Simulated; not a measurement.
# Al4Ce2La4, a composed functional: a self-consistent calculation at fixed positions

Program: an electronic-structure code (development build), plane waves with its own PAW datasets. The cell is a known structure type with other elements put in, at an estimated volume. It was generated, and needn't be a real material.

## Input

Lengths are in Å, energies in eV and positions fractional. Keys for the starting density, mixing and convergence are left out.

```yaml
crystal:
  lattice:
    - [4.25058909, 0.0, 0.0]
    - [-2.12529455, 3.6811188, 0.0]
    - [0.0, 0.0, 17.11689069]
  atoms:
    - { symbol: Al, position: [0.6667, 0.3333, 0.006] }
    - { symbol: Al, position: [0.3334, 0.6667, 0.506] }
    - { symbol: Al, position: [0.6667, 0.3333, 0.494] }
    - { symbol: Al, position: [0.3333, 0.6666, 0.994] }
    - { symbol: Ce, position: [0.3333, 0.6667, 0.25] }
    - { symbol: Ce, position: [0.6666, 0.3333, 0.75] }
    - { symbol: La, position: [0.0, 0.0, 0.11982] }
    - { symbol: La, position: [0.0, 0.0, 0.61982] }
    - { symbol: La, position: [0.0, 0.0, 0.38018] }
    - { symbol: La, position: [0.0, 0.0, 0.88018] }
kpoints:
  mp_grid: { grid: [5, 5, 1], shift: [0.0, 0.0, 0.5] }
magnetization:
  spin_polarized: false
scf:
  occupations: { method: fermi_dirac }
  lower_state_search: "off"
hamiltonian:
  pseudopotentials: { kind: paw }
  xc: { exchange: b88, correlation: lyp }
basis:
  ecutwfc: 420
```

## Result

- Free energy: -40427.4763 eV per cell, -4042.7476 eV per atom (its zero depends on the PAW datasets)
- Energy extrapolated to zero smearing: -40427.0940 eV per cell
- Valence electrons: 80
- k-points at the start of the run: 13
- Spin: not polarised

Electrons near each atom are the smooth valence density's integral over a sphere (radii in Å: Al 1.40, Ce 1.40, La 1.40). The spheres may overlap, only waves up to 11 Å⁻¹ are summed, and the values aren't ionic charges.

| Atom | Electrons |
|---|---|
| Al 1 | 2.41 |
| Al 2 | 2.41 |
| Al 3 | 2.41 |
| Al 4 | 2.41 |
| Ce 5 | 9.48 |
| Ce 6 | 9.48 |
| La 7 | 8.38 |
| La 8 | 8.38 |
| La 9 | 8.38 |
| La 10 | 8.38 |

Long-wave Fourier components of the smooth valence density, as its integral over the cell times exp(-iG·r), in electrons:

| h k l | d, Å | Re | Im |
|---|---|---|---|
| 0 0 2 | 8.558 | -8.45 | 0.00 |
| 0 0 4 | 4.279 | -5.45 | 0.00 |
| 0 1 0 | 3.681 | 13.3 | 0.00 |
| 1 -1 0 | 3.681 | 13.3 | 0.00 |
| 1 0 0 | 3.681 | 13.3 | 0.00 |
| 0 1 1 | 3.599 | 10.1 | 0.00 |
| 0 1 -1 | 3.599 | -10.1 | 0.00 |
| 1 -1 1 | 3.599 | 10.1 | 0.00 |
| 1 -1 -1 | 3.599 | -10.1 | 0.00 |
| 1 0 1 | 3.599 | -10.1 | 0.00 |
| 1 0 -1 | 3.599 | 10.1 | 0.00 |
| 0 1 2 | 3.382 | 5.03 | 0.00 |
| 0 1 -2 | 3.382 | 5.03 | 0.00 |
| 1 -1 2 | 3.382 | 5.03 | 0.00 |

This state isn't known to be the ground state.
